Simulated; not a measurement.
# Sb2Zn6Pb, a composed functional: a self-consistent calculation at fixed positions

Program: an electronic-structure code (development build), plane waves with its own PAW datasets. The cell is a known structure type with other elements put in, at an estimated volume. It was generated, and needn't be a real material.

## Input

Lengths are in Å, energies in eV and positions fractional. Keys for the starting density, mixing and convergence are left out.

```yaml
crystal:
  lattice:
    - [2.92849, 5.07229, 0.0]
    - [-2.92849, 5.07229, 0.0]
    - [0.0, 0.0, 5.942104]
  atoms:
    - { symbol: Sb, position: [0.6667, 0.6666, 0.5] }
    - { symbol: Zn, position: [0.38, 0.62, 0.29] }
    - { symbol: Zn, position: [0.0, 0.38, 0.29] }
    - { symbol: Zn, position: [0.62, 0.0, 0.29] }
    - { symbol: Zn, position: [0.0, 0.62, 0.71] }
    - { symbol: Zn, position: [0.62, 0.38, 0.71] }
    - { symbol: Zn, position: [0.38, 0.0, 0.71] }
    - { symbol: Pb, position: [0.0, 0.0, 0.0] }
    - { symbol: Sb, position: [0.3333, 0.3334, 0.5] }
kpoints:
  mp_grid: { grid: [4, 4, 3], shift: [0.0, 0.0, 0.0] }
magnetization:
  spin_polarized: false
scf:
  occupations: { method: fermi_dirac }
  lower_state_search: "off"
hamiltonian:
  pseudopotentials: { kind: paw }
  xc:
    exchange: { pbe: { weight: 1.0, kappa: 0.474, mu: 0.2097 } }
    correlation: lyp
basis:
  ecutwfc: 420
```

## Result

- Free energy: -44617.3059 eV per cell, -4957.4784 eV per atom (its zero depends on the PAW datasets)
- Energy extrapolated to zero smearing: -44617.2641 eV per cell
- Valence electrons: 116
- k-points at the start of the run: 17
- Spin: not polarised

Electrons near each atom are the smooth valence density's integral over a sphere (radii in Å: Sb 1.40, Zn 1.40, Pb 1.40). The spheres may overlap, only waves up to 11 Å⁻¹ are summed, and the values aren't ionic charges.

| Atom | Electrons |
|---|---|
| Sb 1 | 14.39 |
| Zn 2 | 11.87 |
| Zn 3 | 11.87 |
| Zn 4 | 11.87 |
| Zn 5 | 11.87 |
| Zn 6 | 11.87 |
| Zn 7 | 11.87 |
| Pb 8 | 12.09 |
| Sb 9 | 14.39 |

Long-wave Fourier components of the smooth valence density, as its integral over the cell times exp(-iG·r), in electrons:

| h k l | d, Å | Re | Im |
|---|---|---|---|
| 0 0 1 | 5.942 | -29.9 | 0.00 |
| 0 1 0 | 5.072 | -10.7 | 0.00 |
| 1 0 0 | 5.072 | -10.7 | 0.00 |
| 1 1 0 | 5.072 | -10.7 | 0.00 |
| 0 1 1 | 3.858 | 22.2 | 0.00 |
| 0 1 -1 | 3.858 | 22.2 | 0.00 |
| 1 0 1 | 3.858 | 22.2 | 0.00 |
| 1 0 -1 | 3.858 | 22.2 | 0.00 |
| 1 1 1 | 3.858 | 22.2 | 0.00 |
| 1 1 -1 | 3.858 | 22.2 | 0.00 |
| 0 0 2 | 2.971 | -18.8 | 0.00 |
| 1 2 0 | 2.929 | 1.63 | 0.00 |
| 1 -1 0 | 2.929 | 1.63 | 0.00 |
| 2 1 0 | 2.929 | 1.63 | 0.00 |

This state isn't known to be the ground state.
